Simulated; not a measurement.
# BaP2Ir2, a composed functional: a self-consistent calculation at fixed positions

Program: an electronic-structure code (development build), plane waves with its own PAW datasets. The cell is a known structure type with other elements put in, at an estimated volume. It was generated, and needn't be a real material.

## Input

Lengths are in Å, energies in eV and positions fractional. Keys for the starting density, mixing and convergence are left out.

```yaml
crystal:
  lattice:
    - [0.0, 4.04283358, 0.0]
    - [4.04283358, 0.0, 0.0]
    - [2.02141679, 2.02141679, -6.65322337]
  atoms:
    - { symbol: Ba, position: [0.0, 0.0, 0.0] }
    - { symbol: P, position: [0.3607, 0.3607, 0.2786] }
    - { symbol: P, position: [0.6393, 0.6393, 0.7214] }
    - { symbol: Ir, position: [0.75, 0.25, 0.5] }
    - { symbol: Ir, position: [0.25, 0.75, 0.5] }
kpoints:
  mp_grid: { grid: [5, 5, 3], shift: [0.5, 0.5, 0.0] }
magnetization:
  spin_polarized: false
scf:
  occupations: { method: fermi_dirac, width: 0.0208 }
  lower_state_search: "off"
hamiltonian:
  pseudopotentials: { kind: paw }
  xc:
    exchange: { pbe: { weight: 1.0, kappa: 1.199, mu: 0.2599 } }
    correlation: { pbe: { weight: 1.0, beta: 0.0459 } }
basis:
  ecutwfc: 420
```

## Result

- Free energy: -31595.1292 eV per cell, -6319.0258 eV per atom (its zero depends on the PAW datasets)
- Energy extrapolated to zero smearing: -31595.1264 eV per cell
- Valence electrons: 54
- k-points at the start of the run: 24
- Spin: not polarised

Electrons near each atom are the smooth valence density's integral over a sphere (radii in Å: Ba 1.40, P 1.39, Ir 1.40). The spheres may overlap, only waves up to 11 Å⁻¹ are summed, and the values aren't ionic charges.

| Atom | Electrons |
|---|---|
| Ba 1 | 7.38 |
| P 2 | 4.69 |
| P 3 | 4.69 |
| Ir 4 | 15.98 |
| Ir 5 | 15.98 |

Long-wave Fourier components of the smooth valence density, as its integral over the cell times exp(-iG·r), in electrons:

| h k l | d, Å | Re | Im |
|---|---|---|---|
| 0 0 1 | 6.653 | -24.0 | 0.00 |
| 0 1 0 | 3.868 | 1.49 | 0.00 |
| 0 1 1 | 3.868 | 1.48 | 0.00 |
| 1 0 0 | 3.868 | 1.49 | 0.00 |
| 1 0 1 | 3.868 | 1.48 | 0.00 |
| 0 0 2 | 3.327 | 21.7 | 0.00 |
| 0 1 2 | 2.988 | 6.31 | 0.00 |
| 0 1 -1 | 2.988 | 6.31 | 0.00 |
| 1 0 2 | 2.988 | 6.31 | 0.00 |
| 1 0 -1 | 2.988 | 6.31 | 0.00 |
| 1 1 1 | 2.859 | -12.7 | 0.00 |
| 1 -1 0 | 2.859 | -12.6 | 0.00 |
| 1 1 0 | 2.627 | 19.4 | 0.00 |
| 1 1 2 | 2.627 | 19.4 | 0.00 |

This state isn't known to be the ground state.
